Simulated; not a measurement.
# Tm2Tl2, a composed functional: a self-consistent calculation at fixed positions

Program: an electronic-structure code (development build), plane waves with its own PAW datasets. The cell is a crystal's, with a point defect. It was generated, and needn't be a real material.

## Input

Lengths are in Å, energies in eV and positions fractional. Keys for the starting density, mixing and convergence are left out.

```yaml
crystal:
  lattice:
    - [3.750596, -0.046656, -3.690002]
    - [0.06043, 3.862955, 0.107085]
    - [3.743051, 0.167515, 3.682457]
  atoms:
    - { symbol: Tm, position: [0.007664, 0.01036, 0.009223] }
    - { symbol: Tl, position: [0.493233, 0.996943, 0.499607] }
    - { symbol: Tm, position: [0.017479, 0.498927, 0.490714] }
    - { symbol: Tl, position: [0.49712, 0.522938, 0.00265] }
kpoints:
  mp_grid: { grid: [4, 5, 4], shift: [0.0, 0.0, 0.5] }
magnetization:
  spin_polarized: false
scf:
  occupations: { method: cold, width: 0.0364 }
hamiltonian:
  pseudopotentials: { kind: paw }
  xc: { exchange: r2scan, correlation: pbesol }
basis:
  ecutwfc: 500
```

## Result

- Free energy: -48812.9423 eV per cell, -12203.2356 eV per atom (its zero depends on the PAW datasets)
- Energy extrapolated to zero smearing: -48812.9432 eV per cell
- Valence electrons: 72
- k-points at the start of the run: 40
- Spin: not polarised

Electrons near each atom are the smooth valence density's integral over a sphere (radii in Å: Tm 1.40, Tl 1.40). The spheres may overlap, only waves up to 11 Å⁻¹ are summed, and the values aren't ionic charges.

| Atom | Electrons |
|---|---|
| Tm 1 | 20.91 |
| Tl 2 | 11.40 |
| Tm 3 | 20.92 |
| Tl 4 | 11.39 |

Long-wave Fourier components of the smooth valence density, as its integral over the cell times exp(-iG·r), in electrons:

| h k l | d, Å | Re | Im |
|---|---|---|---|
| 1 0 0 | 5.260 | 18.8 | -3.76 |
| 0 0 1 | 5.242 | 0.00 | -2.51 |
| 0 1 0 | 3.857 | 0.05 | 0.15 |
| 1 0 1 | 3.745 | -0.09 | -0.60 |
| 1 0 -1 | 3.682 | 0.25 | 3.16 |
| 0 1 1 | 3.204 | 17.6 | 0.10 |
| 1 -1 0 | 3.138 | 0.02 | 3.15 |
| 1 1 0 | 3.084 | -0.06 | -1.49 |
| 0 1 -1 | 3.018 | 17.5 | -0.15 |
| 1 -1 -1 | 2.742 | 42.0 | -0.25 |
| 1 1 1 | 2.731 | 41.9 | -3.70 |
| 1 -1 1 | 2.645 | 41.0 | -0.43 |
| 2 0 0 | 2.630 | 40.2 | -3.87 |
| 0 0 2 | 2.621 | 40.8 | -0.16 |

This state isn't known to be the ground state.
